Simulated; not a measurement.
# MgMn3, a composed functional: a self-consistent calculation at fixed positions

Program: an electronic-structure code (development build), plane waves with its own PAW datasets. The cell is a known structure type with other elements put in, at an estimated volume. It was generated, and needn't be a real material.

## Input

Lengths are in Å, energies in eV and positions fractional. Keys for the starting density, mixing and convergence are left out.

```yaml
crystal:
  lattice:
    - [3.813278, 0.0, 0.0]
    - [0.0, 3.813278, 0.0]
    - [0.0, 0.0, 3.656029]
  atoms:
    - { symbol: Mg, position: [0.0, 0.0, 0.0] }
    - { symbol: Mn, position: [0.5, 0.5, 0.0] }
    - { symbol: Mn, position: [0.0, 0.5, 0.5] }
    - { symbol: Mn, position: [0.5, 0.0, 0.5] }
kpoints:
  mp_grid: { grid: [3, 3, 3], shift: [0, 0, 0] }
magnetization:
  spin_polarized: false
scf:
  occupations: { method: fermi_dirac }
hamiltonian:
  pseudopotentials: { kind: paw }
  xc: { exchange: pbesol, correlation: pbesol, exx: { coeff: 0.367 } }
basis:
  ecutwfc: 420
```

## Result

The hybrid ran on the mesh above. Its free energy and density were then corrected to a 5×5×5 mesh, by adding the change that a PBEsol run showed between the two meshes.

- Free energy: -13548.8255 eV per cell, -3387.2064 eV per atom (its zero depends on the PAW datasets)
- Valence electrons: 55
- k-points at the start of the run: 6
- Spin: not polarised

Electrons near each atom are the smooth valence density's integral over a sphere (radii in Å: Mg 1.40, Mn 1.40). The spheres may overlap, only waves up to 11 Å⁻¹ are summed, and the values aren't ionic charges.

| Atom | Electrons |
|---|---|
| Mg 1 | 9.56 |
| Mn 2 | 14.58 |
| Mn 3 | 14.61 |
| Mn 4 | 14.61 |

Long-wave Fourier components of the smooth valence density, as its integral over the cell times exp(-iG·r), in electrons:

| h k l | d, Å | Re | Im |
|---|---|---|---|
| 0 1 0 | 3.813 | -3.87 | 0.00 |
| 1 0 0 | 3.813 | -3.87 | 0.00 |
| 0 0 1 | 3.656 | -3.92 | 0.00 |
| 1 1 0 | 2.696 | -2.84 | 0.00 |
| 1 -1 0 | 2.696 | -2.84 | 0.00 |
| 0 1 1 | 2.639 | -2.78 | 0.00 |
| 0 1 -1 | 2.639 | -2.78 | 0.00 |
| 1 0 1 | 2.639 | -2.78 | 0.00 |
| 1 0 -1 | 2.639 | -2.78 | 0.00 |
| 1 1 1 | 2.170 | 30.1 | 0.00 |
| 1 1 -1 | 2.170 | 30.1 | 0.00 |
| 1 -1 1 | 2.170 | 30.1 | 0.00 |
| 1 -1 -1 | 2.170 | 30.1 | 0.00 |
| 0 2 0 | 1.907 | 26.8 | 0.00 |

This state isn't known to be the ground state.
